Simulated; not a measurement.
# Ge2Cd2S8Li4, a composed functional: a self-consistent calculation at fixed positions

Program: an electronic-structure code (development build), plane waves with its own PAW datasets. The cell is a known structure type with other elements put in, at an estimated volume. It was generated, and needn't be a real material.

## Input

Lengths are in Å, energies in eV and positions fractional. Keys for the starting density, mixing and convergence are left out.

```yaml
crystal:
  lattice:
    - [7.760252, 0.0, 0.0]
    - [0.0, 6.797378, 0.0]
    - [0.0, 0.0, 6.329353]
  atoms:
    - { symbol: Ge, position: [0.5, 0.16993, 0.80797] }
    - { symbol: Ge, position: [0.0, 0.83007, 0.30797] }
    - { symbol: Cd, position: [0.5, 0.84284, 0.30459] }
    - { symbol: Cd, position: [0.0, 0.15716, 0.80459] }
    - { symbol: S, position: [0.5, 0.18476, 0.1754] }
    - { symbol: S, position: [0.0, 0.81524, 0.6754] }
    - { symbol: S, position: [0.5, 0.84406, 0.6973] }
    - { symbol: S, position: [0.0, 0.15594, 0.1973] }
    - { symbol: S, position: [0.25928, 0.3368, 0.6806] }
    - { symbol: S, position: [0.24072, 0.6632, 0.1806] }
    - { symbol: S, position: [0.74072, 0.3368, 0.6806] }
    - { symbol: S, position: [0.75928, 0.6632, 0.1806] }
    - { symbol: Li, position: [0.2453, 0.3324, 0.304] }
    - { symbol: Li, position: [0.2547, 0.6676, 0.804] }
    - { symbol: Li, position: [0.7547, 0.3324, 0.304] }
    - { symbol: Li, position: [0.7453, 0.6676, 0.804] }
kpoints:
  mp_grid: { grid: [3, 3, 3], shift: [0.5, 0.0, 0.0] }
magnetization:
  spin_polarized: false
scf:
  occupations: { method: fermi_dirac }
  lower_state_search: "off"
hamiltonian:
  pseudopotentials: { kind: paw }
  xc: { exchange: { pbe: 0.28, slater: 0.72 }, correlation: pbe }
basis:
  ecutwfc: 420
```

## Result

- Free energy: -32405.6448 eV per cell, -2025.3528 eV per atom (its zero depends on the PAW datasets)
- Energy extrapolated to zero smearing: -32405.6447 eV per cell
- Valence electrons: 128
- k-points at the start of the run: 8
- Spin: not polarised

Electrons near each atom are the smooth valence density's integral over a sphere (radii in Å: Ge 1.40, Cd 1.40, S 1.32, Li 1.40). The spheres may overlap, only waves up to 11 Å⁻¹ are summed, and the values aren't ionic charges.

| Atom | Electrons |
|---|---|
| Ge 1 | 13.00 |
| Ge 2 | 13.00 |
| Cd 3 | 18.85 |
| Cd 4 | 18.85 |
| S 5 | 5.31 |
| S 6 | 5.31 |
| S 7 | 5.31 |
| S 8 | 5.31 |
| S 9 | 5.29 |
| S 10 | 5.29 |
| S 11 | 5.29 |
| S 12 | 5.29 |
| Li 13 | 3.04 |
| Li 14 | 3.04 |
| Li 15 | 3.04 |
| Li 16 | 3.04 |

Long-wave Fourier components of the smooth valence density, as its integral over the cell times exp(-iG·r), in electrons:

| h k l | d, Å | Re | Im |
|---|---|---|---|
| 0 1 0 | 6.797 | 26.3 | 0.00 |
| 1 1 0 | 5.113 | 0.00 | -6.26 |
| 1 -1 0 | 5.113 | 0.00 | 6.26 |
| 1 0 1 | 4.905 | 2.22 | 8.19 |
| 1 0 -1 | 4.905 | 2.22 | -8.19 |
| 0 1 1 | 4.632 | 36.8 | -13.5 |
| 0 1 -1 | 4.632 | -36.8 | -13.5 |
| 1 1 1 | 3.978 | 1.84 | 5.64 |
| 1 1 -1 | 3.978 | 1.84 | -5.64 |
| 1 -1 1 | 3.978 | 1.84 | 5.64 |
| 1 -1 -1 | 3.978 | 1.84 | -5.64 |
| 2 0 0 | 3.880 | 43.7 | 0.00 |
| 0 2 0 | 3.399 | -38.9 | 0.00 |
| 2 1 0 | 3.370 | 41.9 | 0.00 |

This state isn't known to be the ground state.
